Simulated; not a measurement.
# Si4N6Na2, PBE: a self-consistent calculation at fixed positions

Program: an electronic-structure code (development build), plane waves with its own PAW datasets. The cell is strained, with displaced atoms. It was generated, and needn't be a real material.

## Input

Lengths are in Å, energies in eV and positions fractional. Keys for the starting density, mixing and convergence are left out.

```yaml
crystal:
  lattice:
    - [4.798773, 2.801666, -0.040506]
    - [4.793568, -2.79271, 0.018242]
    - [0.011471, 0.052086, -4.958365]
  atoms:
    - { symbol: Si, position: [0.017479, 0.35427, 0.985343] }
    - { symbol: Si, position: [0.997971, 0.688567, 0.487187] }
    - { symbol: Si, position: [0.658818, 0.011016, 0.980756] }
    - { symbol: Si, position: [0.340761, 0.975257, 0.504839] }
    - { symbol: "N", position: [0.092693, 0.338473, 0.621966] }
    - { symbol: "N", position: [0.925005, 0.597466, 0.131567] }
    - { symbol: "N", position: [0.625855, 0.933455, 0.637867] }
    - { symbol: "N", position: [0.389657, 0.101328, 0.137287] }
    - { symbol: "N", position: [0.159591, 0.836822, 0.50921] }
    - { symbol: "N", position: [0.741747, 0.273885, 0.027647] }
    - { symbol: Na, position: [0.309244, 0.620827, 0.037912] }
    - { symbol: Na, position: [0.611046, 0.359023, 0.523816] }
kpoints:
  mp_grid: { grid: [4, 4, 4], shift: [0.5, 0.5, 0.0] }
magnetization:
  spin_polarized: false
scf:
  occupations: { method: fermi_dirac }
  lower_state_search: "off"
hamiltonian:
  pseudopotentials: { kind: paw }
  xc: pbe
basis:
  ecutwfc: 420
```

## Result

- Free energy: -7823.5073 eV per cell, -651.9589 eV per atom (its zero depends on the PAW datasets)
- Energy extrapolated to zero smearing: -7823.5073 eV per cell
- Valence electrons: 64
- k-points at the start of the run: 32
- Spin: not polarised

Electrons near each atom are the smooth valence density's integral over a sphere (radii in Å: Si 1.40, N 1.02, Na 1.40). The spheres may overlap, only waves up to 11 Å⁻¹ are summed, and the values aren't ionic charges.

| Atom | Electrons |
|---|---|
| Si 1 | 6.18 |
| Si 2 | 5.37 |
| Si 3 | 5.64 |
| Si 4 | 5.78 |
| N 5 | 5.09 |
| N 6 | 5.40 |
| N 7 | 5.26 |
| N 8 | 5.24 |
| N 9 | 5.50 |
| N 10 | 5.05 |
| Na 11 | 8.60 |
| Na 12 | 8.42 |

Long-wave Fourier components of the smooth valence density, as the integral over the cell of the density times exp(-iG·r), in electrons:

| h k l | d, Å | Re | Im |
|---|---|---|---|
| 0 0 1 | 4.957 | -0.28 | -1.08 |
| 1 0 0 | 4.836 | -3.36 | -1.80 |
| 0 1 0 | 4.828 | -5.01 | -3.04 |
| 1 1 0 | 4.796 | 2.08 | 4.89 |
| 1 0 1 | 3.498 | -2.36 | -2.40 |
| 0 1 -1 | 3.486 | -6.81 | -0.57 |
| 1 1 1 | 3.455 | -0.76 | 1.34 |
| 1 1 -1 | 3.439 | -2.43 | 2.27 |
| 0 1 1 | 3.432 | -2.19 | 3.91 |
| 1 0 -1 | 3.427 | 3.00 | -1.98 |
| 1 -1 0 | 2.797 | -12.7 | -4.06 |
| 2 1 0 | 2.778 | -7.27 | -4.01 |
| 1 2 0 | 2.774 | -12.5 | -1.09 |
| 0 0 2 | 2.479 | 18.0 | -17.6 |

This state isn't known to be the ground state.
